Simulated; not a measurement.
# Cs2Cu4Cl6, BLYP +U: a self-consistent calculation at fixed positions

Program: an electronic-structure code (development build), plane waves with its own PAW datasets. The cell matches entry 7246301 of the Crystallography Open Database, at 0.990 times its volume per atom.

## Input

Lengths are in Å, energies in eV and positions fractional. Keys for the starting density, mixing and convergence are left out.

```yaml
crystal:
  lattice:
    - [4.73256368, 5.92277996, 0.0]
    - [4.73256368, -5.92277996, 0.0]
    - [0.0, 0.0, -5.57499079]
  atoms:
    - { symbol: Cs, position: [0.6846, 0.3154, 0.75] }
    - { symbol: Cs, position: [0.3154, 0.6846, 0.25] }
    - { symbol: Cu, position: [0.8358, 0.8358, 0.0] }
    - { symbol: Cu, position: [0.1642, 0.1642, 0.5] }
    - { symbol: Cu, position: [0.1642, 0.1642, 0.0] }
    - { symbol: Cu, position: [0.8358, 0.8358, 0.5] }
    - { symbol: Cl, position: [0.1133, 0.8867, 0.75] }
    - { symbol: Cl, position: [0.8867, 0.1133, 0.25] }
    - { symbol: Cl, position: [0.5992, 0.831, 0.75] }
    - { symbol: Cl, position: [0.4008, 0.169, 0.25] }
    - { symbol: Cl, position: [0.831, 0.5992, 0.25] }
    - { symbol: Cl, position: [0.169, 0.4008, 0.75] }
kpoints:
  mp_grid: { grid: [3, 3, 3], shift: [0.0, 0.0, 0.0] }
magnetization:
  spin_polarized: false
scf:
  occupations: { method: fermi_dirac, width: 0.0212 }
  lower_state_search: "off"
hamiltonian:
  pseudopotentials: { kind: paw }
  xc: blyp
  hubbard: { projectors: atomic, sites: [{ species: Cu, l: d, u_eff: 5.43 }] }
basis:
  ecutwfc: 420
```

## Result

- Free energy: -44434.2140 eV per cell, -3702.8512 eV per atom (its zero depends on the PAW datasets)
- Energy extrapolated to zero smearing: -44434.2140 eV per cell
- Valence electrons: 136
- k-points at the start of the run: 8
- Spin: not polarised

Electrons near each atom are the smooth valence density's integral over a sphere (radii in Å: Cs 1.40, Cu 1.40, Cl 1.28). The spheres may overlap, only waves up to 11 Å⁻¹ are summed, and the values aren't ionic charges.

| Atom | Electrons |
|---|---|
| Cs 1 | 6.67 |
| Cs 2 | 6.67 |
| Cu 3 | 18.59 |
| Cu 4 | 18.59 |
| Cu 5 | 18.59 |
| Cu 6 | 18.59 |
| Cl 7 | 6.27 |
| Cl 8 | 6.27 |
| Cl 9 | 6.29 |
| Cl 10 | 6.29 |
| Cl 11 | 6.29 |
| Cl 12 | 6.29 |

Eigenvalues of the Hubbard occupation matrices (for one spin):

- Cu 3 3d: 0.99 0.99 0.99 0.99 1.00
- Cu 4 3d: 0.99 0.99 0.99 0.99 1.00
- Cu 5 3d: 0.99 0.99 0.99 0.99 1.00
- Cu 6 3d: 0.99 0.99 0.99 0.99 1.00

Long-wave Fourier components of the smooth valence density, as its integral over the cell times exp(-iG·r), in electrons:

| h k l | d, Å | Re | Im |
|---|---|---|---|
| 0 1 0 | 7.394 | 36.6 | 0.00 |
| 1 0 0 | 7.394 | 36.6 | 0.00 |
| 1 -1 0 | 5.923 | 65.7 | 0.00 |
| 1 1 0 | 4.733 | -29.7 | 0.00 |
| 0 1 1 | 4.452 | -0.21 | 0.00 |
| 0 1 -1 | 4.452 | 0.21 | 0.00 |
| 1 0 1 | 4.452 | 0.21 | 0.00 |
| 1 0 -1 | 4.452 | -0.21 | 0.00 |
| 1 -1 1 | 4.059 | -2.84 | 0.00 |
| 1 -1 -1 | 4.059 | 2.84 | 0.00 |
| 0 2 0 | 3.697 | -36.2 | 0.00 |
| 2 0 0 | 3.697 | -36.2 | 0.00 |
| 1 -2 0 | 3.644 | 37.6 | 0.00 |
| 2 -1 0 | 3.644 | 37.6 | 0.00 |

This state isn't known to be the ground state.
